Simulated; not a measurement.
# Sb2Na2Ti2O, PBE +U with spin-orbit coupling: a self-consistent calculation at fixed positions

Program: an electronic-structure code (development build), plane waves with its own PAW datasets. The cell is strained, with displaced atoms. It was generated, and needn't be a real material.

## Input

Lengths are in Å, energies in eV and positions fractional. Keys for the starting density, mixing and convergence are left out.

```yaml
crystal:
  lattice:
    - [-0.097738, 4.18002, 0.003596]
    - [4.093112, -0.097738, -0.002615]
    - [2.0029, 2.033973, -8.402103]
  atoms:
    - { symbol: Sb, position: [0.131109, 0.113027, 0.759936] }
    - { symbol: Sb, position: [0.886209, 0.864349, 0.229078] }
    - { symbol: Na, position: [0.324922, 0.326399, 0.355384] }
    - { symbol: Na, position: [0.702316, 0.66389, 0.629318] }
    - { symbol: Ti, position: [0.536678, 0.020524, 0.991074], spin: 1, spin_axis: [0.17634, 0.6007, -0.77978] }
    - { symbol: Ti, position: [0.979442, 0.50356, 0.006998], spin: 1, spin_axis: [-0.23426, 0.26708, 0.93477] }
    - { symbol: O, position: [0.504248, 0.493518, 0.006387] }
kpoints:
  mp_grid: { grid: [5, 5, 2], shift: [0.0, 0.5, 0.5] }
magnetization:
  noncollinear: true
  spin_orbit: true
scf:
  occupations: { method: fermi_dirac }
hamiltonian:
  pseudopotentials: { kind: paw_fr }
  xc: pbe
  hubbard:
    projectors: all-electron-ortho-atomic
    sites: [{ species: Ti, l: d, u_eff: 3.31 }]
basis:
  ecutwfc: 420
```

## Result

- Free energy: -21512.8236 eV per cell, -3073.2605 eV per atom (its zero depends on the PAW datasets)
- Energy extrapolated to zero smearing: -21512.8092 eV per cell
- Valence electrons: 78
- k-points at the start of the run: 50
- Spin: spinor wavefunctions
- Total spin moment of the cell: about (-0.5, 2.0, -0.3) μB

Electrons near each atom are the smooth valence density's integral over a sphere (radii in Å: Sb 1.40, Na 1.40, Ti 1.40, O 0.95). The spheres may overlap, only waves up to 11 Å⁻¹ are summed, and the values aren't ionic charges. The spin moments are the program's own, under a smooth weight round each atom that overlaps its neighbours', so an atom can show some of a neighbour's spin and they needn't add up to the total.

| Atom | Electrons | Spin moment (x, y, z), μB |
|---|---|---|
| Sb 1 | 13.31 | 0.01, -0.07, 0.01 |
| Sb 2 | 13.36 | 0.01, -0.05, 0.01 |
| Na 3 | 8.29 | 0.00, -0.01, 0.00 |
| Na 4 | 8.28 | 0.00, -0.01, 0.00 |
| Ti 5 | 11.12 | -0.18, 0.91, -0.16 |
| Ti 6 | 11.11 | -0.23, 0.86, -0.10 |
| O 7 | 5.77 | -0.02, 0.07, -0.01 |

Eigenvalues of the Hubbard occupation matrices (spin and orbital together):

- Ti 5 3d: 0.05 0.09 0.11 0.12 0.20 0.25 0.26 0.31 0.41 0.91
- Ti 6 3d: 0.06 0.09 0.11 0.12 0.20 0.25 0.29 0.33 0.39 0.89

Long-wave Fourier components of the smooth valence density, as its integral over the cell times exp(-iG·r), in electrons:

| h k l | d, Å | Re | Im |
|---|---|---|---|
| 0 0 1 | 8.403 | 19.5 | -0.54 |
| 0 0 2 | 4.201 | -1.32 | -1.95 |
| 1 0 0 | 4.055 | 5.45 | 2.96 |
| 1 0 1 | 4.052 | 5.16 | 2.58 |
| 0 1 1 | 3.975 | 6.70 | 1.31 |
| 0 1 0 | 3.973 | 3.22 | -0.26 |
| 1 0 -1 | 3.351 | -3.56 | 2.90 |
| 1 0 2 | 3.346 | -2.24 | 1.77 |
| 0 1 2 | 3.305 | -2.49 | 1.04 |
| 0 1 -1 | 3.301 | -3.43 | -2.68 |
| 1 -1 0 | 2.994 | 20.8 | -4.45 |
| 1 1 1 | 2.855 | 20.7 | 2.34 |
| 1 -1 -1 | 2.822 | -17.0 | 0.88 |
| 1 -1 1 | 2.818 | -15.2 | -0.56 |

This state isn't known to be the ground state.
